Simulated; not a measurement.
# S6Tl6B2, r2SCAN: a self-consistent calculation at fixed positions

Program: an electronic-structure code (development build), plane waves with its own PAW datasets. The cell is strained, with displaced atoms. It was generated, and needn't be a real material.

## Input

Lengths are in Å, energies in eV and positions fractional. Keys for the starting density, mixing and convergence are left out.

```yaml
crystal:
  lattice:
    - [5.350062, 0.134238, -0.190659]
    - [0.239158, 9.714287, 0.124768]
    - [-1.161716, 0.061866, 6.809729]
  atoms:
    - { symbol: S, position: [0.646535, 0.253705, 0.476287] }
    - { symbol: S, position: [0.332938, 0.745267, 0.564179] }
    - { symbol: Tl, position: [0.739961, 0.54199, 0.329292] }
    - { symbol: Tl, position: [0.28399, 0.056401, 0.652947] }
    - { symbol: Tl, position: [0.270761, 0.444032, 0.675804] }
    - { symbol: Tl, position: [0.73674, 0.934991, 0.344017] }
    - { symbol: B, position: [0.432011, 0.258779, 0.272932] }
    - { symbol: B, position: [0.572601, 0.741732, 0.768016] }
    - { symbol: S, position: [0.266431, 0.057228, 0.164656] }
    - { symbol: S, position: [0.720006, 0.595147, 0.810862] }
    - { symbol: S, position: [0.768579, 0.909421, 0.852918] }
    - { symbol: S, position: [0.269481, 0.431492, 0.149519] }
    - { symbol: Tl, position: [0.845846, 0.244259, 0.972171] }
    - { symbol: Tl, position: [0.184036, 0.753336, 0.033782] }
kpoints:
  mp_grid: { grid: [4, 2, 3], shift: [0.5, 0.5, 0.5] }
magnetization:
  spin_polarized: false
scf:
  occupations: { method: fermi_dirac, width: 0.0848 }
  lower_state_search: "off"
hamiltonian:
  pseudopotentials: { kind: paw }
  xc: r2scan
basis:
  ecutwfc: 500
```

## Result

- Free energy: -74503.6401 eV per cell, -5321.6886 eV per atom (its zero depends on the PAW datasets)
- Energy extrapolated to zero smearing: -74503.6401 eV per cell
- Valence electrons: 120
- k-points at the start of the run: 12
- Spin: not polarised

Electrons near each atom are the smooth valence density's integral over a sphere (radii in Å: S 1.32, Tl 1.40, B 1.15). The spheres may overlap, only waves up to 11 Å⁻¹ are summed, and the values aren't ionic charges.

| Atom | Electrons |
|---|---|
| S 1 | 5.68 |
| S 2 | 5.59 |
| Tl 3 | 11.17 |
| Tl 4 | 11.17 |
| Tl 5 | 11.18 |
| Tl 6 | 11.18 |
| B 7 | 3.11 |
| B 8 | 3.72 |
| S 9 | 5.23 |
| S 10 | 5.76 |
| S 11 | 5.35 |
| S 12 | 5.36 |
| Tl 13 | 11.15 |
| Tl 14 | 11.20 |

Long-wave Fourier components of the smooth valence density, as the integral over the cell of the density times exp(-iG·r), in electrons:

| h k l | d, Å | Re | Im |
|---|---|---|---|
| 0 1 0 | 9.702 | -0.21 | 1.54 |
| 0 0 1 | 6.762 | -0.28 | 1.25 |
| 0 1 1 | 5.622 | 1.08 | 0.76 |
| 0 1 -1 | 5.476 | -1.55 | 2.04 |
| 1 0 0 | 5.236 | -5.59 | -1.06 |
| 0 2 0 | 4.851 | 7.37 | 2.17 |
| 1 1 0 | 4.715 | 2.09 | -0.46 |
| 1 0 -1 | 4.622 | 0.50 | 0.17 |
| 1 -1 0 | 4.508 | -0.31 | 0.01 |
| 1 1 -1 | 4.219 | 9.14 | -0.39 |
| 1 -1 -1 | 4.127 | -3.52 | 2.61 |
| 0 2 1 | 3.995 | -16.8 | -2.68 |
| 0 2 -1 | 3.890 | -21.4 | 2.85 |
| 1 0 1 | 3.783 | 27.4 | -2.38 |

This state isn't known to be the ground state.
